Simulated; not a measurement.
# Au4Zr2, HSE06: a self-consistent calculation at fixed positions

Program: an electronic-structure code (development build), plane waves with its own PAW datasets. The cell is a known structure type with other elements put in, then strained and with its atoms displaced. It was generated, and needn't be a real material.

## Input

Lengths are in Å, energies in eV and positions fractional. Keys for the starting density, mixing and convergence are left out.

```yaml
crystal:
  lattice:
    - [5.704081, -0.008911, -0.004727]
    - [-0.008911, 5.692039, 0.012618]
    - [-0.003161, 0.008438, 3.806557]
  atoms:
    - { symbol: Au, position: [0.307545, 0.309178, 0.004716] }
    - { symbol: Au, position: [0.196304, 0.808195, 0.494049] }
    - { symbol: Au, position: [0.69344, 0.694894, 0.012889] }
    - { symbol: Au, position: [0.808751, 0.185926, 0.501769] }
    - { symbol: Zr, position: [0.999285, 0.001248, 0.006156] }
    - { symbol: Zr, position: [0.505627, 0.498202, 0.493481] }
kpoints:
  mp_grid: { grid: [2, 2, 4], shift: [0, 0, 0] }
magnetization:
  spin_polarized: false
scf:
  occupations: { method: fermi_dirac, width: 0.1449 }
hamiltonian:
  pseudopotentials: { kind: paw }
  xc: hse06
basis:
  ecutwfc: 420
```

## Result

The hybrid ran on the mesh above. Its free energy and density were then corrected to a 3×3×5 mesh, by adding the change that a PBE run showed between the two meshes.

- Free energy: -60975.1717 eV per cell, -10162.5286 eV per atom (its zero depends on the PAW datasets)
- Valence electrons: 100
- k-points at the start of the run: 12
- Spin: not polarised

Electrons near each atom are the smooth valence density's integral over a sphere (radii in Å: Au 1.40, Zr 1.40). The spheres may overlap, only waves up to 11 Å⁻¹ are summed, and the values aren't ionic charges.

| Atom | Electrons |
|---|---|
| Au 1 | 18.22 |
| Au 2 | 18.20 |
| Au 3 | 18.24 |
| Au 4 | 18.25 |
| Zr 5 | 10.80 |
| Zr 6 | 10.76 |

Long-wave Fourier components of the smooth valence density, as its integral over the cell times exp(-iG·r), in electrons:

| h k l | d, Å | Re | Im |
|---|---|---|---|
| 1 0 0 | 5.704 | -0.15 | 0.23 |
| 0 1 0 | 5.692 | 0.77 | 0.20 |
| 1 -1 0 | 4.035 | 22.9 | 0.73 |
| 1 1 0 | 4.023 | 22.5 | 0.20 |
| 0 0 1 | 3.807 | -0.04 | -2.52 |
| 0 1 1 | 3.171 | -4.24 | 0.30 |
| 1 0 -1 | 3.169 | -4.72 | -0.45 |
| 1 0 1 | 3.164 | -4.64 | 0.32 |
| 0 1 -1 | 3.158 | -6.54 | -0.44 |
| 2 0 0 | 2.852 | -22.5 | 0.31 |
| 0 2 0 | 2.846 | -21.5 | -0.12 |
| 1 -1 -1 | 2.775 | 38.2 | 1.38 |
| 1 1 1 | 2.768 | -38.4 | 0.54 |
| 1 -1 1 | 2.763 | 37.3 | -1.45 |

This state isn't known to be the ground state.
